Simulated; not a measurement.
# Zr6Al2Te, PBE: a self-consistent calculation at fixed positions

Program: an electronic-structure code (development build), plane waves with its own PAW datasets. The cell is a known structure type with other elements put in, then strained and with its atoms displaced. It was generated, and needn't be a real material.

## Input

Lengths are in Å, energies in eV and positions fractional. Keys for the starting density, mixing and convergence are left out.

```yaml
crystal:
  lattice:
    - [8.22929, 0.021283, 0.002254]
    - [-4.096214, 7.056667, -0.003816]
    - [0.000956, -0.001317, 3.482842]
  atoms:
    - { symbol: Zr, position: [0.2564, 0.00421, 0.509755] }
    - { symbol: Zr, position: [0.765356, 0.766245, 0.483308] }
    - { symbol: Zr, position: [0.005783, 0.241902, 0.512294] }
    - { symbol: Al, position: [0.337524, 0.656095, 0.537264] }
    - { symbol: Al, position: [0.672666, 0.324932, 0.502677] }
    - { symbol: Te, position: [0.007495, 0.989782, 0.976487] }
    - { symbol: Zr, position: [0.571162, 0.974741, 0.003701] }
    - { symbol: Zr, position: [0.412108, 0.412466, 0.964712] }
    - { symbol: Zr, position: [0.000985, 0.610479, 0.002404] }
kpoints:
  mp_grid: { grid: [3, 3, 5], shift: [0.5, 0.5, 0.0] }
magnetization:
  spin_polarized: false
scf:
  occupations: { method: fermi_dirac, width: 0.1093 }
  lower_state_search: "off"
hamiltonian:
  pseudopotentials: { kind: paw }
  xc: pbe
basis:
  ecutwfc: 420
```

## Result

- Free energy: -33159.2711 eV per cell, -3684.3635 eV per atom (its zero depends on the PAW datasets)
- Energy extrapolated to zero smearing: -33159.0910 eV per cell
- Valence electrons: 94
- k-points at the start of the run: 23
- Spin: not polarised

Electrons near each atom are the smooth valence density's integral over a sphere (radii in Å: Zr 1.40, Al 1.40, Te 1.40). The spheres may overlap, only waves up to 11 Å⁻¹ are summed, and the values aren't ionic charges.

| Atom | Electrons |
|---|---|
| Zr 1 | 10.18 |
| Zr 2 | 10.22 |
| Zr 3 | 10.08 |
| Al 4 | 2.11 |
| Al 5 | 1.99 |
| Te 6 | 14.78 |
| Zr 7 | 9.89 |
| Zr 8 | 9.88 |
| Zr 9 | 9.87 |

Long-wave Fourier components of the smooth valence density, as its integral over the cell times exp(-iG·r), in electrons:

| h k l | d, Å | Re | Im |
|---|---|---|---|
| 1 0 0 | 7.128 | 15.1 | -2.06 |
| 1 -1 0 | 7.096 | 16.9 | -2.02 |
| 0 1 0 | 7.067 | 17.3 | 3.35 |
| 2 -1 0 | 4.115 | -1.15 | -1.97 |
| 1 1 0 | 4.098 | -4.15 | 0.38 |
| 1 -2 0 | 4.080 | -3.97 | 0.14 |
| 2 0 0 | 3.564 | 17.4 | 1.23 |
| 2 -2 0 | 3.548 | 13.4 | -0.31 |
| 0 2 0 | 3.534 | 13.9 | 3.18 |
| 0 0 1 | 3.483 | 8.24 | 3.31 |
| 1 0 1 | 3.129 | 1.17 | -0.10 |
| 1 0 -1 | 3.129 | -2.87 | -1.37 |
| 1 -1 1 | 3.128 | -0.35 | 0.80 |
| 1 -1 -1 | 3.126 | -0.25 | -3.81 |

This state isn't known to be the ground state.
